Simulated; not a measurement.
# K2MnSe2O6, a composed functional: a self-consistent calculation at fixed positions

Program: an electronic-structure code (development build), plane waves with its own PAW datasets. The cell is a slab in vacuum. It was generated, and needn't be a real material.

## Input

Lengths are in Å, energies in eV and positions fractional. Keys for the starting density, mixing and convergence are left out.

```yaml
crystal:
  lattice:
    - [9.135634, 0.0, 0.0]
    - [0.074192, -5.605216, 0.0]
    - [0.0, 0.0, 12.747772]
  atoms:
    - { symbol: K, position: [0.762245, 0.080837, 0.257235] }
    - { symbol: K, position: [0.712385, 0.565236, 0.084501] }
    - { symbol: Mn, position: [0.058495, 0.082969, 0.038685] }
    - { symbol: Se, position: [0.36322, 0.066771, 0.174429] }
    - { symbol: Se, position: [0.136571, 0.567325, 0.151558] }
    - { symbol: O, position: [0.288921, 0.051822, 0.040769] }
    - { symbol: O, position: [0.481659, 0.277263, 0.16576] }
    - { symbol: O, position: [0.45585, 0.831287, 0.170555] }
    - { symbol: O, position: [0.801469, 0.037403, 0.038314] }
    - { symbol: O, position: [0.003528, 0.785909, 0.174756] }
    - { symbol: O, position: [0.023179, 0.359193, 0.153567] }
kpoints:
  mp_grid: { grid: [2, 3, 1], shift: [0.0, 0.5, 0.0] }
magnetization:
  spin_polarized: false
scf:
  occupations: { method: fermi_dirac, width: 0.0534 }
  lower_state_search: "off"
hamiltonian:
  pseudopotentials: { kind: paw }
  xc: { exchange: r2scan, correlation: pbesol }
basis:
  ecutwfc: 500
```

## Result

- Free energy: -21375.3739 eV per cell, -1943.2158 eV per atom (its zero depends on the PAW datasets)
- Energy extrapolated to zero smearing: -21375.3289 eV per cell
- Valence electrons: 101
- k-points at the start of the run: 4
- Spin: not polarised

Electrons near each atom are the smooth valence density's integral over a sphere (radii in Å: K 1.40, Mn 1.40, Se 1.40, O 0.95). The spheres may overlap, only waves up to 11 Å⁻¹ are summed, and the values aren't ionic charges.

| Atom | Electrons |
|---|---|
| K 1 | 7.79 |
| K 2 | 7.79 |
| Mn 3 | 13.82 |
| Se 4 | 17.40 |
| Se 5 | 16.44 |
| O 6 | 5.63 |
| O 7 | 5.85 |
| O 8 | 5.93 |
| O 9 | 5.39 |
| O 10 | 5.67 |
| O 11 | 5.90 |

Long-wave Fourier components of the smooth valence density, as its integral over the cell times exp(-iG·r), in electrons:

| h k l | d, Å | Re | Im |
|---|---|---|---|
| 0 0 1 | 12.748 | 61.0 | -66.3 |
| 1 0 0 | 9.135 | 12.3 | -15.3 |
| 1 0 1 | 7.425 | 1.12 | -13.6 |
| 1 0 -1 | 7.425 | 24.1 | -9.46 |
| 0 0 2 | 6.374 | -6.15 | -62.9 |
| 0 1 0 | 5.605 | 21.6 | -9.69 |
| 1 0 2 | 5.227 | -5.22 | -2.53 |
| 1 0 -2 | 5.227 | 29.9 | 9.14 |
| 0 1 1 | 5.131 | 9.58 | -15.2 |
| 0 1 -1 | 5.131 | 17.2 | 2.52 |
| 1 1 0 | 4.806 | -8.71 | -1.66 |
| 1 -1 0 | 4.750 | -5.17 | -6.24 |
| 2 0 0 | 4.567 | 4.10 | -1.87 |
| 1 1 1 | 4.497 | 3.62 | 1.62 |

This state isn't known to be the ground state.
